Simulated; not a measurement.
# Zn2Ga2Si2, PBE: a self-consistent calculation at fixed positions

Program: an electronic-structure code (development build), plane waves with its own PAW datasets. The cell is a known structure type with other elements put in, at an estimated volume. It was generated, and needn't be a real material.

## Input

Lengths are in Å, energies in eV and positions fractional. Keys for the starting density, mixing and convergence are left out.

```yaml
crystal:
  lattice:
    - [3.204043, 0.0, 0.0]
    - [0.0, 3.204043, 0.0]
    - [0.0, 0.0, 8.078818]
  atoms:
    - { symbol: Zn, position: [0.75, 0.75, 0.73063] }
    - { symbol: Zn, position: [0.25, 0.25, 0.26937] }
    - { symbol: Ga, position: [0.25, 0.25, 0.9146] }
    - { symbol: Ga, position: [0.75, 0.75, 0.0854] }
    - { symbol: Si, position: [0.75, 0.75, 0.4152] }
    - { symbol: Si, position: [0.25, 0.25, 0.5848] }
kpoints:
  mp_grid: { grid: [6, 6, 3], shift: [0.0, 0.0, 0.0] }
magnetization:
  spin_polarized: false
scf:
  occupations: { method: gaussian, width: 0.0208 }
  lower_state_search: "off"
hamiltonian:
  pseudopotentials: { kind: paw }
  xc: pbe
basis:
  ecutwfc: 420
```

## Result

- Free energy: -15472.9879 eV per cell, -2578.8313 eV per atom (its zero depends on the PAW datasets)
- Energy extrapolated to zero smearing: -15472.9865 eV per cell
- Valence electrons: 58
- k-points at the start of the run: 20
- Spin: not polarised

Electrons near each atom are the smooth valence density's integral over a sphere (radii in Å: Zn 1.40, Ga 1.40, Si 1.40). The spheres may overlap, only waves up to 11 Å⁻¹ are summed, and the values aren't ionic charges.

| Atom | Electrons |
|---|---|
| Zn 1 | 11.64 |
| Zn 2 | 11.64 |
| Ga 3 | 12.22 |
| Ga 4 | 12.22 |
| Si 5 | 3.56 |
| Si 6 | 3.56 |

Long-wave Fourier components of the smooth valence density, as its integral over the cell times exp(-iG·r), in electrons:

| h k l | d, Å | Re | Im |
|---|---|---|---|
| 0 0 1 | 8.079 | 12.4 | 0.00 |
| 0 0 2 | 4.039 | -6.86 | 0.00 |
| 0 1 1 | 2.978 | -6.36 | 0.00 |
| 0 1 -1 | 2.978 | 6.36 | 0.00 |
| 1 0 1 | 2.978 | -6.36 | 0.00 |
| 1 0 -1 | 2.978 | 6.36 | 0.00 |
| 0 0 3 | 2.693 | 5.05 | 0.00 |
| 0 1 2 | 2.510 | 17.0 | 0.00 |
| 0 1 -2 | 2.510 | -17.0 | 0.00 |
| 1 0 2 | 2.510 | 17.0 | 0.00 |
| 1 0 -2 | 2.510 | -17.0 | 0.00 |
| 1 1 0 | 2.266 | -29.7 | 0.00 |
| 1 -1 0 | 2.266 | 29.7 | 0.00 |
| 1 1 1 | 2.181 | -10.7 | 0.00 |

This state isn't known to be the ground state.
